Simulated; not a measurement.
# Ca6As6, PBE: a self-consistent calculation at fixed positions

Program: an electronic-structure code (development build), plane waves with its own PAW datasets. The cell is a slab in vacuum. It was generated, and needn't be a real material.

## Input

Lengths are in Å, energies in eV and positions fractional. Keys for the starting density, mixing and convergence are left out.

```yaml
crystal:
  lattice:
    - [5.978006, 0.0, 0.0]
    - [-0.270608, 13.550688, 0.0]
    - [0.0, 0.0, 16.494687]
  atoms:
    - { symbol: Ca, position: [0.524171, 0.25359, 0.120154] }
    - { symbol: Ca, position: [0.496513, 0.894687, 0.133411] }
    - { symbol: Ca, position: [0.486904, 0.593339, 0.106709] }
    - { symbol: As, position: [0.290385, 0.420421, 0.198773] }
    - { symbol: As, position: [0.715564, 0.416203, 0.194843] }
    - { symbol: As, position: [0.212879, 0.747846, 0.19668] }
    - { symbol: As, position: [0.82324, 0.756361, 0.203485] }
    - { symbol: As, position: [0.211915, 0.092606, 0.194844] }
    - { symbol: As, position: [0.804484, 0.079608, 0.188034] }
    - { symbol: Ca, position: [0.006988, 0.069912, 0.040449] }
    - { symbol: Ca, position: [0.004558, 0.424987, 0.050522] }
    - { symbol: Ca, position: [0.957399, 0.755373, 0.049423] }
kpoints:
  mp_grid: { grid: [3, 2, 1], shift: [0.5, 0.5, 0.0] }
magnetization:
  spin_polarized: false
scf:
  occupations: { method: methfessel_paxton, width: 0.024 }
hamiltonian:
  pseudopotentials: { kind: paw }
  xc: pbe
basis:
  ecutwfc: 420
```

## Result

- Free energy: -40037.0884 eV per cell, -3336.4240 eV per atom (its zero depends on the PAW datasets)
- Energy extrapolated to zero smearing: -40037.0881 eV per cell
- Valence electrons: 150
- k-points at the start of the run: 3
- Spin: not polarised

Electrons near each atom are the smooth valence density's integral over a sphere (radii in Å: Ca 1.40, As 1.40). The spheres may overlap, only waves up to 11 Å⁻¹ are summed, and the values aren't ionic charges.

| Atom | Electrons |
|---|---|
| Ca 1 | 8.43 |
| Ca 2 | 8.39 |
| Ca 3 | 8.37 |
| As 4 | 13.88 |
| As 5 | 13.92 |
| As 6 | 14.05 |
| As 7 | 14.04 |
| As 8 | 13.90 |
| As 9 | 13.95 |
| Ca 10 | 8.45 |
| Ca 11 | 8.37 |
| Ca 12 | 8.49 |

Long-wave Fourier components of the smooth valence density, as the integral over the cell of the density times exp(-iG·r), in electrons:

| h k l | d, Å | Re | Im |
|---|---|---|---|
| 0 0 1 | 16.495 | 78.1 | -112 |
| 0 1 0 | 13.551 | -0.23 | 2.62 |
| 0 1 1 | 10.470 | 1.79 | 1.25 |
| 0 1 -1 | 10.470 | -1.75 | 0.85 |
| 0 0 2 | 8.247 | -42.5 | -94.7 |
| 0 1 2 | 7.045 | 0.07 | -0.60 |
| 0 1 -2 | 7.045 | -0.83 | -0.26 |
| 0 2 0 | 6.775 | -1.57 | 1.73 |
| 0 2 1 | 6.267 | 2.99 | 2.17 |
| 0 2 -1 | 6.267 | -1.91 | -2.87 |
| 1 0 0 | 5.977 | 10.2 | 0.72 |
| 1 0 1 | 5.619 | 8.03 | 1.15 |
| 1 0 -1 | 5.619 | 9.16 | 2.14 |
| 1 -1 0 | 5.509 | 13.3 | -6.10 |

This state isn't known to be the ground state.
